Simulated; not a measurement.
# F6KYCs2, PBE: a self-consistent calculation at fixed positions

Program: an electronic-structure code (development build), plane waves with its own PAW datasets. The cell is strained, with displaced atoms. It was generated, and needn't be a real material.

## Input

Lengths are in Å, energies in eV and positions fractional. Keys for the starting density, mixing and convergence are left out.

```yaml
crystal:
  lattice:
    - [0.078351, 4.772027, 4.913189]
    - [4.709729, 0.101672, 4.889869]
    - [4.771219, 4.810196, 0.040182]
  atoms:
    - { symbol: F, position: [0.772297, 0.214827, 0.258947] }
    - { symbol: F, position: [0.222835, 0.777838, 0.222462] }
    - { symbol: F, position: [0.231558, 0.76248, 0.777493] }
    - { symbol: F, position: [0.795095, 0.221221, 0.769718] }
    - { symbol: F, position: [0.245468, 0.217727, 0.773706] }
    - { symbol: F, position: [0.749422, 0.780896, 0.24759] }
    - { symbol: K, position: [0.478901, 0.510376, 0.5109] }
    - { symbol: "Y", position: [0.006342, 0.016651, 0.977827] }
    - { symbol: Cs, position: [0.253588, 0.232168, 0.239533] }
    - { symbol: Cs, position: [0.735612, 0.740673, 0.747538] }
kpoints:
  mp_grid: { grid: [4, 4, 3], shift: [0.0, 0.0, 0.0] }
magnetization:
  spin_polarized: false
scf:
  occupations: { method: fermi_dirac }
  lower_state_search: "off"
hamiltonian:
  pseudopotentials: { kind: paw }
  xc: pbe
basis:
  ecutwfc: 420
```

## Result

- Free energy: -21594.4560 eV per cell, -2159.4456 eV per atom (its zero depends on the PAW datasets)
- Energy extrapolated to zero smearing: -21594.4560 eV per cell
- Valence electrons: 80
- k-points at the start of the run: 26
- Spin: not polarised

Electrons near each atom are the smooth valence density's integral over a sphere (radii in Å: F 0.96, K 1.40, Y 1.40, Cs 1.40). The spheres may overlap, only waves up to 11 Å⁻¹ are summed, and the values aren't ionic charges.

| Atom | Electrons |
|---|---|
| F 1 | 6.69 |
| F 2 | 6.71 |
| F 3 | 6.72 |
| F 4 | 6.75 |
| F 5 | 6.71 |
| F 6 | 6.67 |
| K 7 | 7.90 |
| Y 8 | 9.16 |
| Cs 9 | 6.68 |
| Cs 10 | 6.68 |

Long-wave Fourier components of the smooth valence density, as its integral over the cell times exp(-iG·r), in electrons:

| h k l | d, Å | Re | Im |
|---|---|---|---|
| 1 1 1 | 5.596 | 6.46 | -0.28 |
| 0 0 1 | 5.535 | 5.05 | 1.39 |
| 1 0 0 | 5.472 | 5.18 | -1.46 |
| 0 1 0 | 5.437 | 8.24 | -0.12 |
| 1 1 0 | 4.881 | 16.6 | -2.18 |
| 1 0 1 | 4.738 | 17.2 | -1.59 |
| 0 1 1 | 4.700 | 16.6 | -1.93 |
| 2 1 1 | 3.422 | 8.37 | 2.40 |
| 1 2 1 | 3.391 | 7.92 | 0.77 |
| 1 1 2 | 3.387 | 7.92 | 2.57 |
| 1 0 -1 | 3.380 | 7.23 | -3.11 |
| 0 1 -1 | 3.378 | 7.89 | 0.54 |
| 1 -1 0 | 3.288 | 7.88 | 2.79 |
| 2 2 1 | 2.947 | 0.08 | -1.31 |

This state isn't known to be the ground state.
